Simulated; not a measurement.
# Bi3Tb, r2SCAN: a self-consistent calculation at fixed positions

Program: an electronic-structure code (development build), plane waves with its own PAW datasets. The cell is a known structure type with other elements put in, then strained and with its atoms displaced. It was generated, and needn't be a real material.

## Input

Lengths are in Å, energies in eV and positions fractional. Keys for the starting density, mixing and convergence are left out.

```yaml
crystal:
  lattice:
    - [4.796976, 0.057131, -0.159384]
    - [0.057131, 4.698675, -0.030113]
    - [-0.159384, -0.030113, 4.611578]
  atoms:
    - { symbol: Bi, position: [0.98756, 0.495539, 0.48124] }
    - { symbol: Bi, position: [0.495075, 0.00095, 0.491017] }
    - { symbol: Bi, position: [0.506494, 0.496361, 0.008756] }
    - { symbol: Tb, position: [0.010088, 0.014112, 0.999068] }
kpoints:
  mp_grid: { grid: [4, 4, 4], shift: [0.0, 0.5, 0.5] }
magnetization:
  spin_polarized: false
scf:
  occupations: { method: cold, width: 0.0395 }
  lower_state_search: standard
hamiltonian:
  pseudopotentials: { kind: paw }
  xc: r2scan
basis:
  ecutwfc: 500
```

## Result

- Free energy: -47185.6037 eV per cell, -11796.4009 eV per atom (its zero depends on the PAW datasets)
- Energy extrapolated to zero smearing: -47185.6038 eV per cell
- Valence electrons: 64
- k-points at the start of the run: 32
- Spin: not polarised

Electrons near each atom are the smooth valence density's integral over a sphere (radii in Å: Bi 1.40, Tb 1.40). The spheres may overlap, only waves up to 11 Å⁻¹ are summed, and the values aren't ionic charges.

| Atom | Electrons |
|---|---|
| Bi 1 | 12.99 |
| Bi 2 | 12.97 |
| Bi 3 | 12.97 |
| Tb 4 | 16.87 |

Long-wave Fourier components of the smooth valence density, as its integral over the cell times exp(-iG·r), in electrons:

| h k l | d, Å | Re | Im |
|---|---|---|---|
| 1 0 0 | 4.788 | 3.74 | 0.03 |
| 0 1 0 | 4.697 | 3.72 | -1.98 |
| 0 0 1 | 4.604 | 3.83 | -2.46 |
| 1 0 -1 | 3.436 | 3.67 | -0.88 |
| 1 1 0 | 3.393 | 3.56 | -3.27 |
| 1 -1 0 | 3.314 | 3.61 | -0.99 |
| 0 1 -1 | 3.307 | 3.59 | -2.09 |
| 0 1 1 | 3.269 | 3.50 | 0.04 |
| 1 0 1 | 3.212 | 3.70 | -0.83 |
| 1 1 -1 | 2.808 | 32.9 | -1.79 |
| 1 -1 -1 | 2.740 | 32.1 | -0.46 |
| 1 1 1 | 2.661 | 30.7 | 0.03 |
| 1 -1 1 | 2.642 | 30.6 | 1.29 |
| 2 0 0 | 2.394 | 27.0 | -0.41 |

This state isn't known to be the ground state.
